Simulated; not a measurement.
# S4Os4Cl4, PBE: a self-consistent calculation at fixed positions

Program: an electronic-structure code (development build), plane waves with its own PAW datasets. The cell is a known structure type with other elements put in, then strained and with its atoms displaced. It was generated, and needn't be a real material.

## Input

Lengths are in Å, energies in eV and positions fractional. Keys for the starting density, mixing and convergence are left out.

```yaml
crystal:
  lattice:
    - [7.151405, 0.032843, -0.020292]
    - [0.01693, 3.826089, -0.027644]
    - [-0.026159, -0.069131, 9.26906]
  atoms:
    - { symbol: S, position: [0.838352, 0.279892, 0.975826] }
    - { symbol: S, position: [0.669697, 0.82124, 0.444253] }
    - { symbol: S, position: [0.274127, 0.245314, 0.564299] }
    - { symbol: S, position: [0.186081, 0.723559, 0.0392] }
    - { symbol: Os, position: [0.155533, 0.227473, 0.874559] }
    - { symbol: Os, position: [0.392644, 0.727443, 0.369176] }
    - { symbol: Os, position: [0.624569, 0.158533, 0.623343] }
    - { symbol: Os, position: [0.820555, 0.754508, 0.148168] }
    - { symbol: Cl, position: [0.534188, 0.252637, 0.168316] }
    - { symbol: Cl, position: [0.967371, 0.800151, 0.68955] }
    - { symbol: Cl, position: [0.020107, 0.253142, 0.316814] }
    - { symbol: Cl, position: [0.494781, 0.729503, 0.821412] }
kpoints:
  mp_grid: { grid: [3, 5, 2], shift: [0.5, 0.0, 0.0] }
magnetization:
  spin_polarized: false
scf:
  occupations: { method: fermi_dirac }
  lower_state_search: "off"
hamiltonian:
  pseudopotentials: { kind: paw }
  xc: pbe
basis:
  ecutwfc: 420
```

## Result

- Free energy: -53455.3022 eV per cell, -4454.6085 eV per atom (its zero depends on the PAW datasets)
- Energy extrapolated to zero smearing: -53455.0896 eV per cell
- Valence electrons: 116
- k-points at the start of the run: 16
- Spin: not polarised

Electrons near each atom are the smooth valence density's integral over a sphere (radii in Å: S 1.32, Os 1.40, Cl 1.28). The spheres may overlap, only waves up to 11 Å⁻¹ are summed, and the values aren't ionic charges.

| Atom | Electrons |
|---|---|
| S 1 | 5.24 |
| S 2 | 5.82 |
| S 3 | 5.04 |
| S 4 | 5.16 |
| Os 5 | 14.47 |
| Os 6 | 14.56 |
| Os 7 | 14.61 |
| Os 8 | 14.37 |
| Cl 9 | 6.12 |
| Cl 10 | 6.11 |
| Cl 11 | 6.10 |
| Cl 12 | 6.11 |

Long-wave Fourier components of the smooth valence density, as its integral over the cell times exp(-iG·r), in electrons:

| h k l | d, Å | Re | Im |
|---|---|---|---|
| 0 0 1 | 9.268 | 0.09 | -1.80 |
| 1 0 0 | 7.151 | -5.67 | 2.84 |
| 1 0 -1 | 5.677 | 14.1 | -2.94 |
| 1 0 1 | 5.647 | 25.8 | 0.75 |
| 0 0 2 | 4.634 | -3.40 | -0.64 |
| 1 0 -2 | 3.899 | -29.4 | -3.50 |
| 1 0 2 | 3.879 | 27.7 | -2.38 |
| 0 1 0 | 3.826 | 7.43 | 1.25 |
| 2 0 0 | 3.576 | -0.27 | -3.89 |
| 0 1 -1 | 3.555 | -22.8 | -8.06 |
| 0 1 1 | 3.518 | 12.5 | 4.64 |
| 1 1 0 | 3.386 | -7.01 | 0.38 |
| 1 -1 0 | 3.361 | 4.33 | 9.80 |
| 2 0 -1 | 3.342 | -27.3 | -1.03 |

This state isn't known to be the ground state.
